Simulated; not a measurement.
# Ni5Y, PBE: a self-consistent calculation at fixed positions

Program: an electronic-structure code (development build), plane waves with its own PAW datasets. The cell is a known structure type with other elements put in, at an estimated volume. It was generated, and needn't be a real material.

## Input

Lengths are in Å, energies in eV and positions fractional. Keys for the starting density, mixing and convergence are left out.

```yaml
crystal:
  lattice:
    - [2.432004, 4.21235, 0.0]
    - [-2.432004, 4.21235, 0.0]
    - [0.0, 0.0, 4.055004]
  atoms:
    - { symbol: Ni, position: [0.5, 0.5, 0.5] }
    - { symbol: Ni, position: [0.5, 0.0, 0.5] }
    - { symbol: Ni, position: [0.0, 0.5, 0.5] }
    - { symbol: "Y", position: [0.0, 0.0, 0.0] }
    - { symbol: Ni, position: [0.3333, 0.3334, 0.0] }
    - { symbol: Ni, position: [0.6666, 0.6667, 0.0] }
kpoints:
  mp_grid: { grid: [4, 4, 5], shift: [0.0, 0.0, 0.5] }
magnetization:
  spin_polarized: false
scf:
  occupations: { method: fermi_dirac }
  lower_state_search: "off"
hamiltonian:
  pseudopotentials: { kind: paw }
  xc: pbe
basis:
  ecutwfc: 420
```

## Result

- Free energy: -33049.3121 eV per cell, -5508.2187 eV per atom (its zero depends on the PAW datasets)
- Energy extrapolated to zero smearing: -33049.1780 eV per cell
- Valence electrons: 101
- k-points at the start of the run: 21
- Spin: not polarised

Electrons near each atom are the smooth valence density's integral over a sphere (radii in Å: Ni 1.38, Y 1.40). The spheres may overlap, only waves up to 11 Å⁻¹ are summed, and the values aren't ionic charges.

| Atom | Electrons |
|---|---|
| Ni 1 | 17.88 |
| Ni 2 | 17.88 |
| Ni 3 | 17.88 |
| Y 4 | 8.93 |
| Ni 5 | 17.89 |
| Ni 6 | 17.89 |

Long-wave Fourier components of the smooth valence density, as its integral over the cell times exp(-iG·r), in electrons:

| h k l | d, Å | Re | Im |
|---|---|---|---|
| 0 1 0 | 4.212 | -23.7 | 0.00 |
| 1 0 0 | 4.212 | -23.7 | 0.00 |
| 1 1 0 | 4.212 | -23.7 | 0.00 |
| 0 0 1 | 4.055 | -8.22 | 0.00 |
| 0 1 1 | 2.921 | 5.07 | 0.00 |
| 0 1 -1 | 2.921 | 5.07 | 0.00 |
| 1 0 1 | 2.921 | 5.07 | 0.00 |
| 1 0 -1 | 2.921 | 5.07 | 0.00 |
| 1 1 1 | 2.921 | 5.08 | 0.00 |
| 1 1 -1 | 2.921 | 5.08 | 0.00 |
| 1 -1 0 | 2.432 | 16.0 | 0.02 |
| 1 2 0 | 2.432 | 16.0 | -0.01 |
| 2 1 0 | 2.432 | 16.0 | 0.01 |
| 0 2 0 | 2.106 | 24.8 | 0.01 |

This state isn't known to be the ground state.
